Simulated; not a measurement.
# InAs2Se6K2, PBE: a self-consistent calculation at fixed positions

Program: an electronic-structure code (development build), plane waves with its own PAW datasets. The cell is a known structure type with other elements put in, then strained and with its atoms displaced. It was generated, and needn't be a real material.

## Input

Lengths are in Å, energies in eV and positions fractional. Keys for the starting density, mixing and convergence are left out.

```yaml
crystal:
  lattice:
    - [3.41788, 5.942494, 0.000309]
    - [-3.433335, 5.951417, -0.005088]
    - [0.005788, -0.002959, 7.358581]
  atoms:
    - { symbol: In, position: [0.010341, 0.982773, 0.019224] }
    - { symbol: As, position: [0.308909, 0.350092, 0.088165] }
    - { symbol: As, position: [0.663733, 0.649913, 0.975839] }
    - { symbol: Se, position: [0.156213, 0.182503, 0.21228] }
    - { symbol: Se, position: [0.653751, 0.100262, 0.241124] }
    - { symbol: Se, position: [0.260367, 0.641956, 0.233873] }
    - { symbol: Se, position: [0.895491, 0.801104, 0.792177] }
    - { symbol: Se, position: [0.354675, 0.883377, 0.746433] }
    - { symbol: Se, position: [0.739471, 0.350836, 0.758789] }
    - { symbol: K, position: [0.317717, 0.32913, 0.60927] }
    - { symbol: K, position: [0.713491, 0.640222, 0.388928] }
kpoints:
  mp_grid: { grid: [3, 3, 3], shift: [0.5, 0.0, 0.0] }
magnetization:
  spin_polarized: false
scf:
  occupations: { method: fermi_dirac }
  lower_state_search: "off"
hamiltonian:
  pseudopotentials: { kind: paw }
  xc: pbe
basis:
  ecutwfc: 420
```

## Result

- Free energy: -51203.2964 eV per cell, -4654.8451 eV per atom (its zero depends on the PAW datasets)
- Energy extrapolated to zero smearing: -51203.2142 eV per cell
- Valence electrons: 157
- k-points at the start of the run: 14
- Spin: not polarised

Electrons near each atom are the smooth valence density's integral over a sphere (radii in Å: In 1.40, As 1.40, Se 1.40, K 1.40). The spheres may overlap, only waves up to 11 Å⁻¹ are summed, and the values aren't ionic charges.

| Atom | Electrons |
|---|---|
| In 1 | 11.59 |
| As 2 | 14.61 |
| As 3 | 13.80 |
| Se 4 | 15.37 |
| Se 5 | 15.08 |
| Se 6 | 15.28 |
| Se 7 | 14.98 |
| Se 8 | 14.89 |
| Se 9 | 14.93 |
| K 10 | 7.84 |
| K 11 | 7.86 |

Long-wave Fourier components of the smooth valence density, as its integral over the cell times exp(-iG·r), in electrons:

| h k l | d, Å | Re | Im |
|---|---|---|---|
| 0 0 1 | 7.359 | 34.9 | -6.60 |
| 1 1 0 | 5.947 | 2.60 | 1.48 |
| 0 1 0 | 5.943 | 2.26 | 1.60 |
| 1 0 0 | 5.930 | -4.99 | -3.95 |
| 0 1 -1 | 4.628 | 23.1 | 2.77 |
| 1 1 -1 | 4.627 | -14.1 | -5.15 |
| 1 1 1 | 4.623 | 23.3 | 5.41 |
| 0 1 1 | 4.620 | -15.6 | 3.77 |
| 1 0 1 | 4.620 | -16.0 | 1.28 |
| 1 0 -1 | 4.615 | 30.5 | -2.37 |
| 0 0 2 | 3.679 | -43.6 | -11.1 |
| 1 2 0 | 3.435 | 10.4 | 5.80 |
| 2 1 0 | 3.428 | 10.7 | 8.72 |
| 1 -1 0 | 3.426 | 20.9 | -4.08 |

This state isn't known to be the ground state.
